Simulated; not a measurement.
# TeBr2S2, PBE: a self-consistent calculation at fixed positions

Program: an electronic-structure code (development build), plane waves with its own PAW datasets. The cell is a known structure type with other elements put in, at an estimated volume. It was generated, and needn't be a real material.

## Input

Lengths are in Å, energies in eV and positions fractional. Keys for the starting density, mixing and convergence are left out.

```yaml
crystal:
  lattice:
    - [0.0, 4.283645, 0.0]
    - [4.283645, 0.0, 0.0]
    - [2.141822, 2.141822, -6.772006]
  atoms:
    - { symbol: Te, position: [0.0, 0.0, 0.0] }
    - { symbol: Br, position: [0.25, 0.75, 0.5] }
    - { symbol: Br, position: [0.75, 0.25, 0.5] }
    - { symbol: S, position: [0.33894, 0.33894, 0.32212] }
    - { symbol: S, position: [0.66106, 0.66106, 0.67788] }
kpoints:
  mp_grid: { grid: [5, 5, 3], shift: [0.5, 0.5, 0.0] }
magnetization:
  spin_polarized: false
scf:
  occupations: { method: cold, width: 0.0133 }
  lower_state_search: "off"
hamiltonian:
  pseudopotentials: { kind: paw }
  xc: pbe
basis:
  ecutwfc: 420
```

## Result

- Free energy: -14342.5576 eV per cell, -2868.5115 eV per atom (its zero depends on the PAW datasets)
- Energy extrapolated to zero smearing: -14342.5572 eV per cell
- Valence electrons: 42
- k-points at the start of the run: 24
- Spin: not polarised

Electrons near each atom are the smooth valence density's integral over a sphere (radii in Å: Te 1.40, Br 1.40, S 1.32). The spheres may overlap, only waves up to 11 Å⁻¹ are summed, and the values aren't ionic charges.

| Atom | Electrons |
|---|---|
| Te 1 | 13.83 |
| Br 2 | 6.23 |
| Br 3 | 6.23 |
| S 4 | 5.18 |
| S 5 | 5.18 |

Long-wave Fourier components of the smooth valence density, as its integral over the cell times exp(-iG·r), in electrons:

| h k l | d, Å | Re | Im |
|---|---|---|---|
| 0 0 1 | 6.772 | -1.72 | 0.00 |
| 0 1 0 | 4.084 | 7.68 | 0.00 |
| 0 1 1 | 4.084 | 7.68 | 0.00 |
| 1 0 0 | 4.084 | 7.68 | 0.00 |
| 1 0 1 | 4.084 | 7.68 | 0.00 |
| 0 0 2 | 3.386 | 13.3 | 0.00 |
| 0 1 2 | 3.107 | 14.9 | 0.00 |
| 0 1 -1 | 3.107 | 14.9 | 0.00 |
| 1 0 2 | 3.107 | 14.9 | 0.00 |
| 1 0 -1 | 3.107 | 14.9 | 0.00 |
| 1 -1 0 | 3.029 | 8.89 | 0.00 |
| 1 1 1 | 3.029 | 8.90 | 0.00 |
| 1 1 2 | 2.765 | 11.4 | 0.00 |
| 1 -1 1 | 2.765 | 11.4 | 0.00 |

This state isn't known to be the ground state.
